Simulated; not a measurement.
# Bi2Ru2, PBE: a self-consistent calculation at fixed positions

Program: an electronic-structure code (development build), plane waves with its own PAW datasets. The cell is a known structure type with other elements put in, then strained and with its atoms displaced. It was generated, and needn't be a real material.

## Input

Lengths are in Å, energies in eV and positions fractional. Keys for the starting density, mixing and convergence are left out.

```yaml
crystal:
  lattice:
    - [4.489604, 0.005496, 0.00939]
    - [-2.240042, 3.842262, -0.034095]
    - [0.011742, -0.042455, 5.806454]
  atoms:
    - { symbol: Bi, position: [0.363638, 0.714538, 0.223508] }
    - { symbol: Bi, position: [0.678494, 0.350347, 0.7879] }
    - { symbol: Ru, position: [0.997787, 0.942545, 0.979449] }
    - { symbol: Ru, position: [0.996122, 0.990723, 0.485494] }
kpoints:
  mp_grid: { grid: [5, 5, 3], shift: [0.0, 0.0, 0.0] }
magnetization:
  spin_polarized: false
scf:
  occupations: { method: tetrahedron }
  lower_state_search: "off"
hamiltonian:
  pseudopotentials: { kind: paw }
  xc: pbe
basis:
  ecutwfc: 420
```

## Result

- Free energy: -36547.7683 eV per cell, -9136.9421 eV per atom (its zero depends on the PAW datasets)
- Valence electrons: 62
- k-points at the start of the run: 38
- Spin: not polarised

Electrons near each atom are the smooth valence density's integral over a sphere (radii in Å: Bi 1.40, Ru 1.40). The spheres may overlap, only waves up to 11 Å⁻¹ are summed, and the values aren't ionic charges.

| Atom | Electrons |
|---|---|
| Bi 1 | 12.81 |
| Bi 2 | 12.86 |
| Ru 3 | 15.11 |
| Ru 4 | 14.80 |

Long-wave Fourier components of the smooth valence density, as its integral over the cell times exp(-iG·r), in electrons:

| h k l | d, Å | Re | Im |
|---|---|---|---|
| 0 0 1 | 5.806 | 4.86 | 0.35 |
| 1 0 0 | 3.881 | 12.6 | 1.90 |
| 1 -1 0 | 3.873 | 12.1 | -5.16 |
| 0 1 0 | 3.845 | 14.5 | 6.50 |
| 1 -1 1 | 3.239 | 12.0 | -2.45 |
| 1 0 -1 | 3.233 | 11.9 | -1.64 |
| 0 1 -1 | 3.228 | -16.5 | 5.49 |
| 1 0 1 | 3.221 | -15.4 | 2.91 |
| 1 -1 -1 | 3.205 | -16.7 | -5.14 |
| 0 1 1 | 3.184 | 12.0 | 0.14 |
| 0 0 2 | 2.903 | 4.30 | 5.14 |
| 1 -1 2 | 2.335 | 23.9 | 0.43 |
| 0 1 -2 | 2.334 | 14.7 | -0.11 |
| 1 0 -2 | 2.329 | 23.7 | -3.47 |

This state isn't known to be the ground state.
